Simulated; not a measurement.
# Mg6Er2, PBE: a self-consistent calculation at fixed positions

Program: an electronic-structure code (development build), plane waves with its own PAW datasets. The cell is a known structure type with other elements put in, then strained and with its atoms displaced. It was generated, and needn't be a real material.

## Input

Lengths are in Å, energies in eV and positions fractional. Keys for the starting density, mixing and convergence are left out.

```yaml
crystal:
  lattice:
    - [6.028878, 0.044235, -0.092053]
    - [-2.97613, 5.213475, 0.020793]
    - [-0.074617, -0.023618, 4.969199]
  atoms:
    - { symbol: Mg, position: [0.828291, 0.648079, 0.245728] }
    - { symbol: Mg, position: [0.170451, 0.823819, 0.743459] }
    - { symbol: Mg, position: [0.345481, 0.160633, 0.251741] }
    - { symbol: Mg, position: [0.164667, 0.336412, 0.755694] }
    - { symbol: Mg, position: [0.820488, 0.175582, 0.247406] }
    - { symbol: Mg, position: [0.651668, 0.838601, 0.746244] }
    - { symbol: Er, position: [0.318287, 0.657511, 0.241009] }
    - { symbol: Er, position: [0.661437, 0.333903, 0.738612] }
kpoints:
  mp_grid: { grid: [4, 4, 4], shift: [0.0, 0.0, 0.0] }
magnetization:
  spin_polarized: false
scf:
  occupations: { method: fermi_dirac }
  lower_state_search: "off"
hamiltonian:
  pseudopotentials: { kind: paw }
  xc: pbe
basis:
  ecutwfc: 420
```

## Result

- Free energy: -35713.1579 eV per cell, -4464.1447 eV per atom (its zero depends on the PAW datasets)
- Energy extrapolated to zero smearing: -35712.5822 eV per cell
- Valence electrons: 104
- k-points at the start of the run: 36
- Spin: not polarised

Electrons near each atom are the smooth valence density's integral over a sphere (radii in Å: Mg 1.40, Er 1.40). The spheres may overlap, only waves up to 11 Å⁻¹ are summed, and the values aren't ionic charges.

| Atom | Electrons |
|---|---|
| Mg 1 | 9.16 |
| Mg 2 | 9.16 |
| Mg 3 | 9.16 |
| Mg 4 | 9.15 |
| Mg 5 | 9.17 |
| Mg 6 | 9.13 |
| Er 7 | 20.20 |
| Er 8 | 20.21 |

Long-wave Fourier components of the smooth valence density, as its integral over the cell times exp(-iG·r), in electrons:

| h k l | d, Å | Re | Im |
|---|---|---|---|
| 1 0 0 | 5.256 | -11.3 | -0.81 |
| 0 1 0 | 5.235 | -12.5 | -0.98 |
| 1 -1 0 | 5.191 | -14.5 | -1.13 |
| 0 0 1 | 4.967 | -0.25 | -0.03 |
| 1 0 -1 | 3.667 | 14.6 | -0.33 |
| 1 -1 -1 | 3.628 | -12.2 | 0.49 |
| 0 1 -1 | 3.620 | -13.8 | -0.10 |
| 0 1 1 | 3.587 | 12.9 | 2.53 |
| 1 0 1 | 3.556 | -13.2 | -2.77 |
| 1 -1 1 | 3.551 | 12.5 | 3.74 |
| 1 1 0 | 3.039 | 14.9 | 1.91 |
| 2 -1 0 | 3.013 | 15.2 | 1.86 |
| 1 -2 0 | 3.001 | 15.0 | 1.06 |
| 2 0 0 | 2.628 | -33.6 | -2.67 |

This state isn't known to be the ground state.
